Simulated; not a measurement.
# Ca3Au6Ge6, PBEsol: a self-consistent calculation at fixed positions

Program: an electronic-structure code (development build), plane waves with its own PAW datasets. The cell is a slab in vacuum. It was generated, and needn't be a real material.

## Input

Lengths are in Å, energies in eV and positions fractional. Keys for the starting density, mixing and convergence are left out.

```yaml
crystal:
  lattice:
    - [6.038471, 0.0, 0.0]
    - [-2.683998, 5.354052, 0.0]
    - [0.0, 0.0, 24.86407162]
  atoms:
    - { symbol: Ca, position: [0.586052, 0.349969, 0.41143879] }
    - { symbol: Ca, position: [0.128507, 0.842392, 0.52780806] }
    - { symbol: Ca, position: [0.648112, 0.381968, 0.65814127] }
    - { symbol: Au, position: [0.623539, 0.881128, 0.34185873] }
    - { symbol: Au, position: [0.108723, 0.34113, 0.4637529] }
    - { symbol: Au, position: [0.651231, 0.870215, 0.5961392] }
    - { symbol: Au, position: [0.063313, 0.321149, 0.34408334] }
    - { symbol: Au, position: [0.58754, 0.848117, 0.46907352] }
    - { symbol: Au, position: [0.137376, 0.391108, 0.59178306] }
    - { symbol: Ge, position: [0.285946, 0.754469, 0.40130953] }
    - { symbol: Ge, position: [0.732553, 0.244027, 0.52791235] }
    - { symbol: Ge, position: [0.231456, 0.736111, 0.65211043] }
    - { symbol: Ge, position: [0.011276, 0.997322, 0.40371169] }
    - { symbol: Ge, position: [0.499492, 0.479264, 0.52953104] }
    - { symbol: Ge, position: [0.962099, 0.956634, 0.65540296] }
kpoints:
  mp_grid: { grid: [4, 4, 1], shift: [0.5, 0.0, 0.0] }
magnetization:
  spin_polarized: false
scf:
  occupations: { method: fermi_dirac }
  lower_state_search: "off"
hamiltonian:
  pseudopotentials: { kind: paw }
  xc: pbesol
efield:
  axis: 3
  dipole_correction: true
  amplitude: -0.094
basis:
  ecutwfc: 420
```

## Result

- Free energy: -108946.3311 eV per cell, -7263.0887 eV per atom (its zero depends on the PAW datasets)
- Energy extrapolated to zero smearing: -108946.2183 eV per cell
- Valence electrons: 228
- k-points at the start of the run: 8
- Spin: not polarised

Electrons near each atom are the smooth valence density's integral over a sphere (radii in Å: Ca 1.40, Au 1.40, Ge 1.40). The spheres may overlap, only waves up to 11 Å⁻¹ are summed, and the values aren't ionic charges.

| Atom | Electrons |
|---|---|
| Ca 1 | 8.40 |
| Ca 2 | 8.37 |
| Ca 3 | 8.32 |
| Au 4 | 17.86 |
| Au 5 | 18.01 |
| Au 6 | 18.05 |
| Au 7 | 17.84 |
| Au 8 | 18.06 |
| Au 9 | 17.96 |
| Ge 10 | 13.24 |
| Ge 11 | 13.11 |
| Ge 12 | 12.96 |
| Ge 13 | 13.21 |
| Ge 14 | 13.17 |
| Ge 15 | 13.09 |

Long-wave Fourier components of the smooth valence density, as its integral over the cell times exp(-iG·r), in electrons:

| h k l | d, Å | Re | Im |
|---|---|---|---|
| 0 0 1 | 24.864 | -178 | -1.69 |
| 0 0 2 | 12.432 | 67.6 | 1.90 |
| 0 0 3 | 8.288 | 25.2 | -0.98 |
| 0 0 4 | 6.216 | -48.6 | 0.74 |
| 1 0 0 | 5.398 | 6.65 | -1.29 |
| 0 1 0 | 5.354 | 9.69 | 6.75 |
| 1 0 1 | 5.275 | -2.04 | 2.51 |
| 1 0 -1 | 5.275 | 0.35 | -0.34 |
| 0 1 1 | 5.234 | -11.6 | -8.78 |
| 0 1 -1 | 5.234 | 3.88 | 4.17 |
| 1 -1 0 | 5.117 | 0.11 | 70.3 |
| 1 -1 1 | 5.012 | 20.5 | -52.7 |
| 1 -1 -1 | 5.012 | -21.3 | -56.0 |
| 0 0 5 | 4.973 | 15.1 | -1.95 |

This state isn't known to be the ground state.
